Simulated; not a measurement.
# La2Ge2, PBE: a self-consistent calculation at fixed positions

Program: an electronic-structure code (development build), plane waves with its own PAW datasets. The cell is a known structure type with other elements put in, at an estimated volume. It was generated, and needn't be a real material.

## Input

Lengths are in Å, energies in eV and positions fractional. Keys for the starting density, mixing and convergence are left out.

```yaml
crystal:
  lattice:
    - [4.865162, 0.0, 0.0]
    - [2.432581, -5.74753, 0.0]
    - [0.0, 0.0, -4.218565]
  atoms:
    - { symbol: La, position: [0.138, 0.724, 0.75] }
    - { symbol: La, position: [0.862, 0.276, 0.25] }
    - { symbol: Ge, position: [0.43, 0.14, 0.75] }
    - { symbol: Ge, position: [0.57, 0.86, 0.25] }
kpoints:
  mp_grid: { grid: [4, 3, 4], shift: [0.5, 0.5, 0.0] }
magnetization:
  spin_polarized: false
scf:
  occupations: { method: fermi_dirac, width: 0.0321 }
  lower_state_search: "off"
hamiltonian:
  pseudopotentials: { kind: paw }
  xc: pbe
basis:
  ecutwfc: 420
```

## Result

- Free energy: -21093.2830 eV per cell, -5273.3208 eV per atom (its zero depends on the PAW datasets)
- Energy extrapolated to zero smearing: -21093.2757 eV per cell
- Valence electrons: 50
- k-points at the start of the run: 18
- Spin: not polarised

Electrons near each atom are the smooth valence density's integral over a sphere (radii in Å: La 1.40, Ge 1.40). The spheres may overlap, only waves up to 11 Å⁻¹ are summed, and the values aren't ionic charges.

| Atom | Electrons |
|---|---|
| La 1 | 8.16 |
| La 2 | 8.16 |
| Ge 3 | 12.92 |
| Ge 4 | 12.92 |

Long-wave Fourier components of the smooth valence density, as its integral over the cell times exp(-iG·r), in electrons:

| h k l | d, Å | Re | Im |
|---|---|---|---|
| 0 1 0 | 5.747 | 13.3 | 0.00 |
| 1 0 0 | 4.480 | -12.5 | 0.00 |
| 1 1 0 | 4.480 | -12.5 | 0.00 |
| 0 1 1 | 3.401 | 6.58 | 0.00 |
| 0 1 -1 | 3.401 | -6.58 | 0.00 |
| 1 0 1 | 3.071 | 14.6 | 0.00 |
| 1 0 -1 | 3.071 | -14.6 | 0.00 |
| 1 1 1 | 3.071 | -14.6 | 0.00 |
| 1 1 -1 | 3.071 | 14.6 | 0.00 |
| 1 2 0 | 3.010 | -11.5 | 0.00 |
| 1 -1 0 | 3.010 | -11.5 | 0.00 |
| 0 2 0 | 2.874 | -10.6 | 0.00 |
| 1 2 1 | 2.450 | -19.1 | 0.00 |
| 1 2 -1 | 2.450 | 19.1 | 0.00 |

This state isn't known to be the ground state.
